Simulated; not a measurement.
# Ba3In2Br2O5, r2SCAN: a self-consistent calculation at fixed positions

Program: an electronic-structure code (development build), plane waves with its own PAW datasets. The cell is a known structure type with other elements put in, at an estimated volume. It was generated, and needn't be a real material.

## Input

Lengths are in Å, energies in eV and positions fractional. Keys for the starting density, mixing and convergence are left out.

```yaml
crystal:
  lattice:
    - [0.0, 4.328253, 0.0]
    - [4.328253, 0.0, 0.0]
    - [2.164126, 2.164126, -12.736256]
  atoms:
    - { symbol: Ba, position: [0.5, 0.5, 0.0] }
    - { symbol: Ba, position: [0.3386, 0.3386, 0.3228] }
    - { symbol: Ba, position: [0.6614, 0.6614, 0.6772] }
    - { symbol: In, position: [0.0822, 0.0822, 0.8356] }
    - { symbol: In, position: [0.9178, 0.9178, 0.1644] }
    - { symbol: Br, position: [0.2053, 0.2053, 0.5894] }
    - { symbol: Br, position: [0.7947, 0.7947, 0.4106] }
    - { symbol: O, position: [0.594, 0.094, 0.812] }
    - { symbol: O, position: [0.094, 0.594, 0.812] }
    - { symbol: O, position: [0.406, 0.906, 0.188] }
    - { symbol: O, position: [0.906, 0.406, 0.188] }
    - { symbol: O, position: [0.0, 0.0, 0.0] }
kpoints:
  mp_grid: { grid: [4, 4, 2], shift: [0.5, 0.5, 0.5] }
magnetization:
  spin_polarized: false
scf:
  occupations: { method: fermi_dirac }
  lower_state_search: "off"
hamiltonian:
  pseudopotentials: { kind: paw }
  xc: r2scan
basis:
  ecutwfc: 500
```

## Result

- Free energy: -37561.3737 eV per cell, -3130.1145 eV per atom (its zero depends on the PAW datasets)
- Energy extrapolated to zero smearing: -37561.3737 eV per cell
- Valence electrons: 100
- k-points at the start of the run: 10
- Spin: not polarised

Electrons near each atom are the smooth valence density's integral over a sphere (radii in Å: Ba 1.40, In 1.40, Br 1.40, O 0.95). The spheres may overlap, only waves up to 11 Å⁻¹ are summed, and the values aren't ionic charges.

| Atom | Electrons |
|---|---|
| Ba 1 | 7.28 |
| Ba 2 | 7.39 |
| Ba 3 | 7.39 |
| In 4 | 11.54 |
| In 5 | 11.54 |
| Br 6 | 6.19 |
| Br 7 | 6.19 |
| O 8 | 5.66 |
| O 9 | 5.66 |
| O 10 | 5.66 |
| O 11 | 5.66 |
| O 12 | 5.69 |

Long-wave Fourier components of the smooth valence density, as its integral over the cell times exp(-iG·r), in electrons:

| h k l | d, Å | Re | Im |
|---|---|---|---|
| 0 0 1 | 12.736 | 17.6 | 0.00 |
| 0 0 2 | 6.368 | -18.0 | 0.00 |
| 0 1 1 | 4.267 | 12.9 | 0.00 |
| 1 0 1 | 4.267 | 12.9 | 0.00 |
| 0 1 0 | 4.267 | 12.9 | 0.00 |
| 1 0 0 | 4.267 | 12.9 | 0.00 |
| 0 0 3 | 4.245 | -15.9 | 0.00 |
| 0 1 2 | 3.856 | 4.41 | 0.00 |
| 0 1 -1 | 3.856 | 4.41 | 0.00 |
| 1 0 2 | 3.856 | 4.41 | 0.00 |
| 1 0 -1 | 3.856 | 4.41 | 0.00 |
| 0 1 3 | 3.299 | -8.87 | 0.00 |
| 0 1 -2 | 3.299 | -8.87 | 0.00 |
| 1 0 3 | 3.299 | -8.87 | 0.00 |

This state isn't known to be the ground state.
